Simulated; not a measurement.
# Pt4Si4Nd2, PBE: a self-consistent calculation at fixed positions

Program: an electronic-structure code (development build), plane waves with its own PAW datasets. The cell matches entry 1538221 of the Crystallography Open Database, at 1.047 times its volume per atom.

## Input

Lengths are in Å, energies in eV and positions fractional. Keys for the starting density, mixing and convergence are left out.

```yaml
crystal:
  lattice:
    - [0.0, 0.0, 9.93200512]
    - [4.29848351, 0.0, 0.0]
    - [0.0, 4.29848351, 0.0]
  atoms:
    - { symbol: Pt, position: [0.25, 0.0, 0.5] }
    - { symbol: Pt, position: [0.75, 0.5, 0.0] }
    - { symbol: Pt, position: [0.25, 0.5, 0.0] }
    - { symbol: Pt, position: [0.75, 0.0, 0.5] }
    - { symbol: Si, position: [0.375, 0.0, 0.0] }
    - { symbol: Si, position: [0.875, 0.5, 0.5] }
    - { symbol: Si, position: [0.125, 0.5, 0.5] }
    - { symbol: Si, position: [0.625, 0.0, 0.0] }
    - { symbol: Nd, position: [0.0, 0.0, 0.0], spin: 3.0 }
    - { symbol: Nd, position: [0.5, 0.5, 0.5], spin: 3.0 }
kpoints:
  mp_grid: { grid: [2, 4, 4], shift: [0.5, 0.0, 0.0] }
magnetization:
  spin_polarized: true
scf:
  occupations: { method: fermi_dirac, width: 0.0211 }
hamiltonian:
  pseudopotentials: { kind: paw }
  xc: pbe
basis:
  ecutwfc: 420
```

## Result

- Free energy: -67306.9282 eV per cell, -6730.6928 eV per atom (its zero depends on the PAW datasets)
- Energy extrapolated to zero smearing: -67306.9203 eV per cell
- Valence electrons: 116
- k-points at the start of the run: 16 (the crystal's symmetry wasn't imposed)
- Spin: collinear
- Total spin moment of the cell: about 6.8 μB

Electrons near each atom are the smooth valence density's integral over a sphere (radii in Å: Pt 1.40, Si 1.40, Nd 1.40). The spheres may overlap, only waves up to 11 Å⁻¹ are summed, and the values aren't ionic charges. The spin moments are the program's own, from other spheres that don't overlap.

| Atom | Electrons | Spin moment, μB |
|---|---|---|
| Pt 1 | 17.15 | 0.03 |
| Pt 2 | 17.15 | 0.03 |
| Pt 3 | 17.15 | 0.03 |
| Pt 4 | 17.15 | 0.03 |
| Si 5 | 3.67 | 0.00 |
| Si 6 | 3.67 | 0.00 |
| Si 7 | 3.67 | 0.00 |
| Si 8 | 3.67 | 0.00 |
| Nd 9 | 11.51 | 3.23 |
| Nd 10 | 11.51 | 3.23 |

Long-wave Fourier components of the smooth valence density, as its integral over the cell times exp(-iG·r), in electrons:

| h k l | d, Å | Re | Im |
|---|---|---|---|
| 2 0 0 | 4.966 | -38.6 | 0.00 |
| 1 0 1 | 3.945 | 12.0 | 0.00 |
| 1 0 -1 | 3.945 | 12.0 | 0.00 |
| 1 1 0 | 3.945 | 12.0 | 0.00 |
| 1 -1 0 | 3.945 | 12.0 | 0.00 |
| 0 1 1 | 3.039 | -26.4 | 0.00 |
| 0 1 -1 | 3.039 | -26.4 | 0.00 |
| 3 0 1 | 2.623 | 12.6 | 0.00 |
| 3 0 -1 | 2.623 | 12.6 | 0.00 |
| 3 1 0 | 2.623 | 12.6 | 0.00 |
| 3 -1 0 | 2.623 | 12.6 | 0.00 |
| 2 1 1 | 2.592 | 47.9 | 0.00 |
| 2 1 -1 | 2.592 | 47.8 | 0.00 |
| 2 -1 1 | 2.592 | 47.8 | 0.00 |

This state isn't known to be the ground state. An open f shell has many self-consistent states, and a run often ends in a higher one.
